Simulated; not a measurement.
# FMg, a composed functional: a self-consistent calculation at fixed positions

Program: an electronic-structure code (development build), plane waves with its own PAW datasets. The cell is a known structure type with other elements put in, at an estimated volume. It was generated, and needn't be a real material.

## Input

Lengths are in Å, energies in eV and positions fractional. Keys for the starting density, mixing and convergence are left out.

```yaml
crystal:
  lattice:
    - [3.270247, 0.0, 0.0]
    - [0.0, 3.270247, 0.0]
    - [0.0, 0.0, 3.270247]
  atoms:
    - { symbol: F, position: [0.5, 0.5, 0.5] }
    - { symbol: Mg, position: [0.0, 0.0, 0.0] }
kpoints:
  mp_grid: { grid: [4, 4, 4], shift: [0, 0, 0] }
magnetization:
  spin_polarized: false
scf:
  occupations: { method: fermi_dirac }
hamiltonian:
  pseudopotentials: { kind: paw }
  xc: { exchange: pbe, correlation: pbe, exx: { coeff: 0.3 } }
basis:
  ecutwfc: 420
```

## Result

The hybrid ran on the mesh above. Its free energy and density were then corrected to a 6×6×6 mesh, by adding the change that a PBE run showed between the two meshes.

- Free energy: -2732.3774 eV per cell, -1366.1887 eV per atom (its zero depends on the PAW datasets)
- Valence electrons: 17
- k-points at the start of the run: 10
- Spin: not polarised

Electrons near each atom are the smooth valence density's integral over a sphere (radii in Å: F 0.96, Mg 1.40). The spheres may overlap, only waves up to 11 Å⁻¹ are summed, and the values aren't ionic charges.

| Atom | Electrons |
|---|---|
| F 1 | 6.67 |
| Mg 2 | 8.55 |

Long-wave Fourier components of the smooth valence density, as its integral over the cell times exp(-iG·r), in electrons:

| h k l | d, Å | Re | Im |
|---|---|---|---|
| 0 0 1 | 3.270 | 1.46 | 0.00 |
| 0 1 0 | 3.270 | 1.46 | 0.00 |
| 1 0 0 | 3.270 | 1.46 | 0.00 |
| 0 1 1 | 2.312 | 10.9 | 0.00 |
| 0 1 -1 | 2.312 | 10.9 | 0.00 |
| 1 0 1 | 2.312 | 10.9 | 0.00 |
| 1 0 -1 | 2.312 | 10.9 | 0.00 |
| 1 1 0 | 2.312 | 10.9 | 0.00 |
| 1 -1 0 | 2.312 | 10.9 | 0.00 |
| 1 1 1 | 1.888 | 1.91 | 0.00 |
| 1 1 -1 | 1.888 | 1.91 | 0.00 |
| 1 -1 1 | 1.888 | 1.91 | 0.00 |
| 1 -1 -1 | 1.888 | 1.91 | 0.00 |
| 0 0 2 | 1.635 | 8.03 | 0.00 |

This state isn't known to be the ground state.
